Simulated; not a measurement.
# Se6Zr2, PBE: a self-consistent calculation at fixed positions

Program: an electronic-structure code (development build), plane waves with its own PAW datasets. The cell is a slab in vacuum. It was generated, and needn't be a real material.

## Input

Lengths are in Å, energies in eV and positions fractional. Keys for the starting density, mixing and convergence are left out.

```yaml
crystal:
  lattice:
    - [3.81632, 0.0, 0.0]
    - [0.001025, 9.576985, 0.0]
    - [0.0, 0.0, 17.63662]
  atoms:
    - { symbol: Se, position: [0.757624, 0.133125, 0.119195] }
    - { symbol: Se, position: [0.262996, 0.785619, 0.18807] }
    - { symbol: Se, position: [0.762986, 0.113165, 0.295104] }
    - { symbol: Se, position: [0.275023, 0.827639, 0.013975] }
    - { symbol: Zr, position: [0.247392, 0.320248, 0.067402] }
    - { symbol: Zr, position: [0.733642, 0.60133, 0.245114] }
    - { symbol: Se, position: [0.742379, 0.5377, 0.081905] }
    - { symbol: Se, position: [0.236478, 0.392808, 0.225261] }
kpoints:
  mp_grid: { grid: [5, 2, 1], shift: [0.5, 0.0, 0.0] }
magnetization:
  spin_polarized: false
scf:
  occupations: { method: fermi_dirac }
  lower_state_search: "off"
hamiltonian:
  pseudopotentials: { kind: paw }
  xc: pbe
basis:
  ecutwfc: 420
```

## Result

- Free energy: -41181.7776 eV per cell, -5147.7222 eV per atom (its zero depends on the PAW datasets)
- Energy extrapolated to zero smearing: -41181.5832 eV per cell
- Valence electrons: 120
- k-points at the start of the run: 6
- Spin: not polarised

Electrons near each atom are the smooth valence density's integral over a sphere (radii in Å: Se 1.40, Zr 1.40). The spheres may overlap, only waves up to 11 Å⁻¹ are summed, and the values aren't ionic charges.

| Atom | Electrons |
|---|---|
| Se 1 | 14.82 |
| Se 2 | 14.82 |
| Se 3 | 14.52 |
| Se 4 | 14.51 |
| Zr 5 | 9.78 |
| Zr 6 | 9.80 |
| Se 7 | 14.89 |
| Se 8 | 14.93 |

Long-wave Fourier components of the smooth valence density, as its integral over the cell times exp(-iG·r), in electrons:

| h k l | d, Å | Re | Im |
|---|---|---|---|
| 0 0 1 | 17.637 | 56.1 | -81.8 |
| 0 1 0 | 9.577 | -7.65 | -2.19 |
| 0 0 2 | 8.818 | -17.9 | -46.9 |
| 0 1 1 | 8.416 | -14.2 | 14.4 |
| 0 1 -1 | 8.416 | 1.13 | -0.89 |
| 0 1 2 | 6.487 | 4.90 | 20.8 |
| 0 1 -2 | 6.487 | 4.21 | -3.71 |
| 0 0 3 | 5.879 | -1.97 | -1.02 |
| 0 1 3 | 5.010 | 3.29 | -0.39 |
| 0 1 -3 | 5.010 | 16.2 | 0.65 |
| 0 2 0 | 4.788 | -6.90 | -4.28 |
| 0 2 1 | 4.621 | -18.0 | 11.1 |
| 0 2 -1 | 4.621 | 3.32 | 7.47 |
| 0 0 4 | 4.409 | 16.7 | -16.2 |

This state isn't known to be the ground state.
